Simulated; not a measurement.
# Rb8Sb8, r2SCAN: a self-consistent calculation at fixed positions

Program: an electronic-structure code (development build), plane waves with its own PAW datasets. The cell matches entry 7221396 of the Crystallography Open Database, at 1.023 times its volume per atom.

## Input

Lengths are in Å, energies in eV and positions fractional. Keys for the starting density, mixing and convergence are left out.

```yaml
crystal:
  lattice:
    - [7.37142414, 0.0, 0.0]
    - [0.0, 7.25251395, 0.0]
    - [0.0, 0.0, 12.91384831]
  atoms:
    - { symbol: Rb, position: [0.1472, 0.6574, 0.3331] }
    - { symbol: Rb, position: [0.3528, 0.3426, 0.8331] }
    - { symbol: Rb, position: [0.6472, 0.8426, 0.6669] }
    - { symbol: Rb, position: [0.8528, 0.1574, 0.1669] }
    - { symbol: Sb, position: [0.3051, 0.1603, 0.2841] }
    - { symbol: Sb, position: [0.1949, 0.8397, 0.7841] }
    - { symbol: Sb, position: [0.8051, 0.3397, 0.7159] }
    - { symbol: Sb, position: [0.6949, 0.6603, 0.2159] }
    - { symbol: Rb, position: [0.4057, 0.9244, 0.0366] }
    - { symbol: Rb, position: [0.0943, 0.0756, 0.5366] }
    - { symbol: Rb, position: [0.9057, 0.5756, 0.9634] }
    - { symbol: Rb, position: [0.5943, 0.4244, 0.4634] }
    - { symbol: Sb, position: [0.4201, 0.424, 0.1306] }
    - { symbol: Sb, position: [0.0799, 0.576, 0.6306] }
    - { symbol: Sb, position: [0.9201, 0.076, 0.8694] }
    - { symbol: Sb, position: [0.5799, 0.924, 0.3694] }
kpoints:
  mp_grid: { grid: [3, 3, 2], shift: [0.0, 0.5, 0.5] }
magnetization:
  spin_polarized: false
scf:
  occupations: { method: gaussian, width: 0.0106 }
  lower_state_search: "off"
hamiltonian:
  pseudopotentials: { kind: paw }
  xc: r2scan
basis:
  ecutwfc: 500
```

## Result

- Free energy: -78226.2244 eV per cell, -4889.1390 eV per atom (its zero depends on the PAW datasets)
- Energy extrapolated to zero smearing: -78226.2244 eV per cell
- Valence electrons: 192
- k-points at the start of the run: 4
- Spin: not polarised

Electrons near each atom are the smooth valence density's integral over a sphere (radii in Å: Rb 1.40, Sb 1.40). The spheres may overlap, only waves up to 11 Å⁻¹ are summed, and the values aren't ionic charges.

| Atom | Electrons |
|---|---|
| Rb 1 | 7.47 |
| Rb 2 | 7.47 |
| Rb 3 | 7.47 |
| Rb 4 | 7.47 |
| Sb 5 | 13.11 |
| Sb 6 | 13.11 |
| Sb 7 | 13.11 |
| Sb 8 | 13.11 |
| Rb 9 | 7.46 |
| Rb 10 | 7.46 |
| Rb 11 | 7.46 |
| Rb 12 | 7.46 |
| Sb 13 | 13.08 |
| Sb 14 | 13.08 |
| Sb 15 | 13.08 |
| Sb 16 | 13.08 |

Long-wave Fourier components of the smooth valence density, as its integral over the cell times exp(-iG·r), in electrons:

| h k l | d, Å | Re | Im |
|---|---|---|---|
| 0 0 2 | 6.457 | -40.5 | 0.00 |
| 1 0 1 | 6.402 | 0.00 | 41.7 |
| 1 0 -1 | 6.402 | 0.00 | -41.7 |
| 0 1 1 | 6.324 | 0.00 | -6.21 |
| 0 1 -1 | 6.324 | 0.00 | -6.21 |
| 1 1 0 | 5.170 | 0.00 | -5.17 |
| 1 -1 0 | 5.170 | 0.00 | -5.17 |
| 1 0 2 | 4.857 | 7.03 | 0.00 |
| 1 0 -2 | 4.857 | -7.03 | 0.00 |
| 0 1 2 | 4.823 | 0.00 | 31.0 |
| 0 1 -2 | 4.823 | 0.00 | -31.0 |
| 1 1 1 | 4.800 | 13.3 | 28.9 |
| 1 1 -1 | 4.800 | 13.3 | -28.9 |
| 1 -1 1 | 4.800 | 13.3 | -28.9 |

This state isn't known to be the ground state.
